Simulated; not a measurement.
# YbSi12, PBE: a self-consistent calculation at fixed positions

Program: an electronic-structure code (development build), plane waves with its own PAW datasets. The cell is a known structure type with other elements put in, then strained and with its atoms displaced. It was generated, and needn't be a real material.

## Input

Lengths are in Å, energies in eV and positions fractional. Keys for the starting density, mixing and convergence are left out.

```yaml
crystal:
  lattice:
    - [0.142128, 4.722766, 4.750031]
    - [4.843564, -0.108331, 5.00049]
    - [4.682812, 4.812471, 0.052422]
  atoms:
    - { symbol: Yb, position: [0.01504, 0.982009, 0.007108] }
    - { symbol: Si, position: [0.496424, 0.507003, 0.83505] }
    - { symbol: Si, position: [0.848048, 0.167827, 0.485368] }
    - { symbol: Si, position: [0.48125, 0.501306, 0.210374] }
    - { symbol: Si, position: [0.161155, 0.859801, 0.466473] }
    - { symbol: Si, position: [0.845345, 0.515253, 0.483672] }
    - { symbol: Si, position: [0.527678, 0.830779, 0.16275] }
    - { symbol: Si, position: [0.140263, 0.495329, 0.523987] }
    - { symbol: Si, position: [0.530735, 0.159618, 0.807063] }
    - { symbol: Si, position: [0.851958, 0.52735, 0.168631] }
    - { symbol: Si, position: [0.511445, 0.84093, 0.486478] }
    - { symbol: Si, position: [0.175406, 0.493953, 0.814167] }
    - { symbol: Si, position: [0.5076, 0.136562, 0.498567] }
kpoints:
  mp_grid: { grid: [4, 3, 4], shift: [0.0, 0.5, 0.0] }
magnetization:
  spin_polarized: false
scf:
  occupations: { method: fermi_dirac }
  lower_state_search: "off"
hamiltonian:
  pseudopotentials: { kind: paw }
  xc: pbe
basis:
  ecutwfc: 420
```

## Result

- Free energy: -21413.4618 eV per cell, -1647.1894 eV per atom (its zero depends on the PAW datasets)
- Energy extrapolated to zero smearing: -21413.3269 eV per cell
- Valence electrons: 72
- k-points at the start of the run: 26
- Spin: not polarised

Electrons near each atom are the smooth valence density's integral over a sphere (radii in Å: Yb 1.40, Si 1.40). The spheres may overlap, only waves up to 11 Å⁻¹ are summed, and the values aren't ionic charges.

| Atom | Electrons |
|---|---|
| Yb 1 | 21.91 |
| Si 2 | 3.75 |
| Si 3 | 4.13 |
| Si 4 | 3.86 |
| Si 5 | 3.97 |
| Si 6 | 4.36 |
| Si 7 | 4.21 |
| Si 8 | 4.29 |
| Si 9 | 4.03 |
| Si 10 | 4.21 |
| Si 11 | 4.21 |
| Si 12 | 4.06 |
| Si 13 | 4.02 |

Long-wave Fourier components of the smooth valence density, as its integral over the cell times exp(-iG·r), in electrons:

| h k l | d, Å | Re | Im |
|---|---|---|---|
| 0 1 0 | 5.724 | 13.5 | 3.17 |
| 1 1 1 | 5.559 | 13.1 | 0.04 |
| 0 0 1 | 5.472 | 11.2 | -1.86 |
| 1 0 0 | 5.340 | 13.6 | -1.20 |
| 1 1 0 | 4.839 | 18.2 | 0.83 |
| 1 0 1 | 4.819 | 20.1 | -3.11 |
| 0 1 1 | 4.685 | 20.7 | 1.57 |
| 0 1 -1 | 3.486 | 12.2 | 3.36 |
| 1 2 1 | 3.478 | 12.8 | 1.35 |
| 1 -1 0 | 3.362 | 12.8 | -2.92 |
| 1 1 2 | 3.356 | 13.7 | -0.39 |
| 2 1 1 | 3.347 | 12.3 | -2.45 |
| 1 0 -1 | 3.264 | 13.1 | -0.72 |
| 1 2 0 | 2.996 | 20.2 | 1.33 |

This state isn't known to be the ground state.
